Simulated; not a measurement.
# H2Pd2, PBE with spin-orbit coupling: a self-consistent calculation at fixed positions

Program: an electronic-structure code (development build), plane waves with its own PAW datasets. The cell matches entry 9008697 of the Crystallography Open Database, at 1.099 times its volume per atom.

## Input

Lengths are in Å, energies in eV and positions fractional. Keys for the starting density, mixing and convergence are left out.

```yaml
crystal:
  lattice:
    - [2.074201, 4.148402, 2.074201]
    - [2.074201, 0.0, 2.074201]
    - [-2.074201, 0.0, 2.074201]
  atoms:
    - { symbol: H, position: [0.0, 0.0, 0.0] }
    - { symbol: H, position: [0.5, 0.0, 0.5] }
    - { symbol: Pd, position: [0.0, 0.5, 0.5], spin: 1, spin_axis: [-0.70711, 0.0, 0.70711] }
    - { symbol: Pd, position: [0.5, 0.5, 0.0], spin: 1, spin_axis: [-0.70711, 0.0, 0.70711] }
kpoints:
  mp_grid: { grid: [4, 7, 6], shift: [0.5, 0.5, 0.0] }
magnetization:
  noncollinear: true
  spin_orbit: true
scf:
  occupations: { method: gaussian, width: 0.1319 }
hamiltonian:
  pseudopotentials: { kind: paw_fr }
  xc: pbe
basis:
  ecutwfc: 420
```

## Result

- Free energy: -13981.7979 eV per cell, -3495.4495 eV per atom (its zero depends on the PAW datasets)
- Energy extrapolated to zero smearing: -13981.7917 eV per cell
- Valence electrons: 38
- k-points at the start of the run: 56
- Spin: spinor wavefunctions, with every site's spin moment under 0.01 μB

Electrons near each atom are the smooth valence density's integral over a sphere (radii in Å: H 0.66, Pd 1.40). The spheres may overlap, only waves up to 11 Å⁻¹ are summed, and the values aren't ionic charges.

| Atom | Electrons |
|---|---|
| H 1 | 0.59 |
| H 2 | 0.59 |
| Pd 3 | 17.32 |
| Pd 4 | 17.32 |

Long-wave Fourier components of the smooth valence density, as its integral over the cell times exp(-iG·r), in electrons:

| h k l | d, Å | Re | Im |
|---|---|---|---|
| 0 1 0 | 2.395 | -17.8 | 0.00 |
| 1 0 1 | 2.395 | -17.8 | 0.00 |
| 1 0 -1 | 2.395 | -17.8 | 0.00 |
| 2 1 0 | 2.395 | -17.8 | 0.00 |
| 1 1 1 | 2.074 | 16.4 | 0.00 |
| 1 1 -1 | 2.074 | 16.4 | 0.00 |
| 2 0 0 | 2.074 | 16.4 | 0.00 |
| 1 -1 1 | 1.467 | 8.38 | 0.00 |
| 3 1 1 | 1.467 | 8.38 | 0.00 |
| 0 0 2 | 1.467 | 8.38 | 0.00 |
| 1 -1 -1 | 1.467 | 8.38 | 0.00 |
| 2 2 0 | 1.467 | 8.38 | 0.00 |
| 3 1 -1 | 1.467 | 8.38 | 0.00 |
| 0 1 2 | 1.251 | -4.58 | 0.00 |

This state isn't known to be the ground state.
